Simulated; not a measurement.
# F, PBE: a self-consistent calculation at fixed positions

Program: an electronic-structure code (development build), plane waves with its own PAW datasets. The system is an isolated atom, molecule or cluster in a periodic box.

## Input

Lengths are in Å, energies in eV and positions fractional. Keys for the starting density, mixing and convergence are left out.

```yaml
crystal:
  lattice:
    - [9.64167, 0.0, 0.0]
    - [0.0, 10.33685, 0.0]
    - [0.0, 0.0, 9.736534]
  atoms:
    - { symbol: F, position: [0.663749, 0.657507, 0.81988] }
kpoints:
  mp_grid: { grid: [1, 1, 1], shift: [0.0, 0.0, 0.0] }
magnetization:
  spin_polarized: false
scf:
  occupations: { method: fermi_dirac, width: 0.0596 }
  lower_state_search: "off"
hamiltonian:
  pseudopotentials: { kind: paw }
  xc: pbe
basis:
  ecutwfc: 420
```

## Result

- Free energy: -803.9205 eV per cell, -803.9205 eV per atom (its zero depends on the PAW datasets)
- Energy extrapolated to zero smearing: -803.8400 eV per cell
- Valence electrons: 7
- k-points at the start of the run: 1
- Spin: not polarised

Electrons near each atom are the smooth valence density's integral over a sphere (radii in Å: F 0.96). The spheres may overlap, only waves up to 11 Å⁻¹ are summed, and the values aren't ionic charges.

| Atom | Electrons |
|---|---|
| F 1 | 6.24 |

Long-wave Fourier components of the smooth valence density, as its integral over the cell times exp(-iG·r), in electrons:

| h k l | d, Å | Re | Im |
|---|---|---|---|
| 0 1 0 | 10.337 | -3.74 | 5.70 |
| 0 0 1 | 9.736 | 2.89 | 6.15 |
| 1 0 0 | 9.642 | -3.50 | 5.82 |
| 0 1 1 | 7.088 | -6.56 | -0.94 |
| 0 1 -1 | 7.088 | 3.47 | 5.65 |
| 1 1 0 | 7.051 | -2.87 | -5.97 |
| 1 -1 0 | 7.051 | 6.61 | -0.26 |
| 1 0 1 | 6.851 | -6.56 | -0.68 |
| 1 0 -1 | 6.851 | 3.67 | 5.49 |
| 1 1 1 | 5.711 | 4.07 | -4.99 |
| 1 1 -1 | 5.711 | -6.43 | 0.06 |
| 1 -1 1 | 5.711 | 2.96 | 5.71 |
| 1 -1 -1 | 5.711 | 2.50 | -5.93 |
| 0 2 0 | 5.168 | -2.51 | -5.80 |

This state isn't known to be the ground state.
